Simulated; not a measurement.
# Al4Au2, PBE: a self-consistent calculation at fixed positions

Program: an electronic-structure code (development build), plane waves with its own PAW datasets. The cell is a known structure type with other elements put in, then strained and with its atoms displaced. It was generated, and needn't be a real material.

## Input

Lengths are in Å, energies in eV and positions fractional. Keys for the starting density, mixing and convergence are left out.

```yaml
crystal:
  lattice:
    - [0.062993, 4.088903, -0.05251]
    - [4.036274, 0.062993, 0.07733]
    - [1.915094, 2.167305, -7.04585]
  atoms:
    - { symbol: Al, position: [0.503068, 0.011846, 0.994987] }
    - { symbol: Al, position: [0.016946, 0.489579, 0.997188] }
    - { symbol: Al, position: [0.32566, 0.330629, 0.349038] }
    - { symbol: Al, position: [0.676098, 0.688853, 0.652604] }
    - { symbol: Au, position: [0.131121, 0.129065, 0.726357] }
    - { symbol: Au, position: [0.869535, 0.865874, 0.268095] }
kpoints:
  mp_grid: { grid: [5, 5, 3], shift: [0.0, 0.5, 0.0] }
magnetization:
  spin_polarized: false
scf:
  occupations: { method: fermi_dirac }
  lower_state_search: "off"
hamiltonian:
  pseudopotentials: { kind: paw }
  xc: pbe
basis:
  ecutwfc: 420
```

## Result

- Free energy: -28449.7176 eV per cell, -4741.6196 eV per atom (its zero depends on the PAW datasets)
- Energy extrapolated to zero smearing: -28449.6798 eV per cell
- Valence electrons: 50
- k-points at the start of the run: 38
- Spin: not polarised

Electrons near each atom are the smooth valence density's integral over a sphere (radii in Å: Al 1.40, Au 1.40). The spheres may overlap, only waves up to 11 Å⁻¹ are summed, and the values aren't ionic charges.

| Atom | Electrons |
|---|---|
| Al 1 | 2.01 |
| Al 2 | 2.02 |
| Al 3 | 1.79 |
| Al 4 | 1.80 |
| Au 5 | 17.93 |
| Au 6 | 17.91 |

Long-wave Fourier components of the smooth valence density, as its integral over the cell times exp(-iG·r), in electrons:

| h k l | d, Å | Re | Im |
|---|---|---|---|
| 0 0 1 | 7.053 | -2.64 | 0.04 |
| 1 0 1 | 3.953 | 17.1 | 0.16 |
| 0 1 0 | 3.918 | 18.2 | 0.20 |
| 1 0 0 | 3.897 | 18.2 | -0.14 |
| 0 1 1 | 3.838 | 16.9 | 0.52 |
| 0 0 2 | 3.526 | -24.4 | -0.80 |
| 1 0 2 | 3.126 | -19.5 | -0.78 |
| 0 1 -1 | 3.121 | -18.8 | -0.13 |
| 1 0 -1 | 3.044 | -18.4 | 0.33 |
| 0 1 2 | 3.004 | -18.9 | -1.15 |
| 1 1 1 | 2.917 | 22.7 | 0.70 |
| 1 -1 0 | 2.826 | 22.0 | -0.32 |
| 1 1 0 | 2.704 | -2.39 | 0.04 |
| 1 1 2 | 2.687 | -4.52 | -0.16 |

This state isn't known to be the ground state.
